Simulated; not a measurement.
# Na3SF4Sb, a composed functional: a self-consistent calculation at fixed positions

Program: an electronic-structure code (development build), plane waves with its own PAW datasets. The cell is a known structure type with other elements put in, at an estimated volume. It was generated, and needn't be a real material.

## Input

Lengths are in Å, energies in eV and positions fractional. Keys for the starting density, mixing and convergence are left out.

```yaml
crystal:
  lattice:
    - [5.143425, 0.0, 0.0]
    - [-0.161563, 5.140889, 0.0]
    - [-0.161563, -0.166721, 5.138182]
  atoms:
    - { symbol: Na, position: [0.5, 0.5, 0.0] }
    - { symbol: Na, position: [0.0, 0.5, 0.5] }
    - { symbol: Na, position: [0.5, 0.0, 0.5] }
    - { symbol: S, position: [0.496, 0.496, 0.496] }
    - { symbol: F, position: [0.315, 0.315, 0.315] }
    - { symbol: F, position: [0.671, 0.671, 0.325] }
    - { symbol: F, position: [0.325, 0.671, 0.671] }
    - { symbol: F, position: [0.671, 0.325, 0.671] }
    - { symbol: Sb, position: [0.0, 0.0, 0.0] }
kpoints:
  mp_grid: { grid: [4, 4, 4], shift: [0.5, 0.5, 0.5] }
magnetization:
  spin_polarized: false
scf:
  occupations: { method: gaussian, width: 0.161 }
  lower_state_search: "off"
hamiltonian:
  pseudopotentials: { kind: paw }
  xc: { exchange: { b88: 0.4, slater: 0.6 }, correlation: lda }
basis:
  ecutwfc: 420
```

## Result

- Free energy: -14960.2888 eV per cell, -1662.2543 eV per atom (its zero depends on the PAW datasets)
- Energy extrapolated to zero smearing: -14960.2872 eV per cell
- Valence electrons: 76
- k-points at the start of the run: 10
- Spin: not polarised

Electrons near each atom are the smooth valence density's integral over a sphere (radii in Å: Na 1.40, S 1.32, F 0.96, Sb 1.40). The spheres may overlap, only waves up to 11 Å⁻¹ are summed, and the values aren't ionic charges.

| Atom | Electrons |
|---|---|
| Na 1 | 8.78 |
| Na 2 | 8.78 |
| Na 3 | 8.78 |
| S 4 | 9.25 |
| F 5 | 6.91 |
| F 6 | 6.92 |
| F 7 | 6.92 |
| F 8 | 6.92 |
| Sb 9 | 13.10 |

Long-wave Fourier components of the smooth valence density, as its integral over the cell times exp(-iG·r), in electrons:

| h k l | d, Å | Re | Im |
|---|---|---|---|
| 0 0 1 | 5.138 | -11.1 | -0.40 |
| 0 1 0 | 5.138 | -11.1 | -0.40 |
| 1 0 0 | 5.138 | -11.1 | -0.40 |
| 0 1 -1 | 3.694 | 11.5 | 0.00 |
| 1 0 -1 | 3.694 | 11.5 | 0.00 |
| 1 -1 0 | 3.694 | 11.5 | 0.00 |
| 1 0 1 | 3.576 | 10.7 | -0.19 |
| 0 1 1 | 3.576 | 10.7 | -0.19 |
| 1 1 0 | 3.576 | 10.7 | -0.19 |
| 1 1 -1 | 2.999 | 24.6 | -15.0 |
| 1 -1 1 | 2.999 | 24.6 | -15.0 |
| 1 -1 -1 | 2.999 | 24.6 | 15.0 |
| 1 1 1 | 2.875 | 22.9 | 15.1 |
| 0 0 2 | 2.569 | 16.4 | -0.60 |

This state isn't known to be the ground state.
